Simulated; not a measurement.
# P2SCo2, LDA: a self-consistent calculation at fixed positions

Program: an electronic-structure code (development build), plane waves with its own PAW datasets. The cell is a known structure type with other elements put in, at an estimated volume. It was generated, and needn't be a real material.

## Input

Lengths are in Å, energies in eV and positions fractional. Keys for the starting density, mixing and convergence are left out.

```yaml
crystal:
  lattice:
    - [0.0, 3.651803, 0.0]
    - [3.651803, 0.0, 0.0]
    - [1.825901, 1.825901, -5.587432]
  atoms:
    - { symbol: P, position: [0.3525, 0.3525, 0.295] }
    - { symbol: P, position: [0.6475, 0.6475, 0.705] }
    - { symbol: S, position: [0.0, 0.0, 0.0] }
    - { symbol: Co, position: [0.75, 0.25, 0.5] }
    - { symbol: Co, position: [0.25, 0.75, 0.5] }
kpoints:
  mp_grid: { grid: [5, 5, 3], shift: [0.0, 0.0, 0.5] }
magnetization:
  spin_polarized: false
scf:
  occupations: { method: cold, width: 0.0141 }
  lower_state_search: "off"
hamiltonian:
  pseudopotentials: { kind: paw }
  xc: lda
basis:
  ecutwfc: 420
```

## Result

- Free energy: -12446.6690 eV per cell, -2489.3338 eV per atom (its zero depends on the PAW datasets)
- Energy extrapolated to zero smearing: -12446.6690 eV per cell
- Valence electrons: 50
- k-points at the start of the run: 24
- Spin: not polarised

Electrons near each atom are the smooth valence density's integral over a sphere (radii in Å: P 1.39, S 1.32, Co 1.39). The spheres may overlap, only waves up to 11 Å⁻¹ are summed, and the values aren't ionic charges.

| Atom | Electrons |
|---|---|
| P 1 | 5.07 |
| P 2 | 5.07 |
| S 3 | 4.89 |
| Co 4 | 17.54 |
| Co 5 | 17.54 |

Long-wave Fourier components of the smooth valence density, as its integral over the cell times exp(-iG·r), in electrons:

| h k l | d, Å | Re | Im |
|---|---|---|---|
| 0 0 1 | 5.587 | -28.2 | 0.00 |
| 0 1 1 | 3.471 | 0.48 | 0.00 |
| 1 0 1 | 3.471 | 0.48 | 0.00 |
| 0 1 0 | 3.471 | 0.49 | 0.00 |
| 1 0 0 | 3.471 | 0.49 | 0.00 |
| 0 0 2 | 2.794 | 24.2 | 0.00 |
| 0 1 2 | 2.608 | 4.21 | 0.00 |
| 0 1 -1 | 2.608 | 4.21 | 0.00 |
| 1 0 2 | 2.608 | 4.21 | 0.00 |
| 1 0 -1 | 2.608 | 4.21 | 0.00 |
| 1 -1 0 | 2.582 | -19.0 | 0.00 |
| 1 1 1 | 2.582 | -19.0 | 0.00 |
| 1 1 0 | 2.344 | 22.6 | 0.00 |
| 1 1 2 | 2.344 | 22.6 | 0.00 |

This state isn't known to be the ground state.
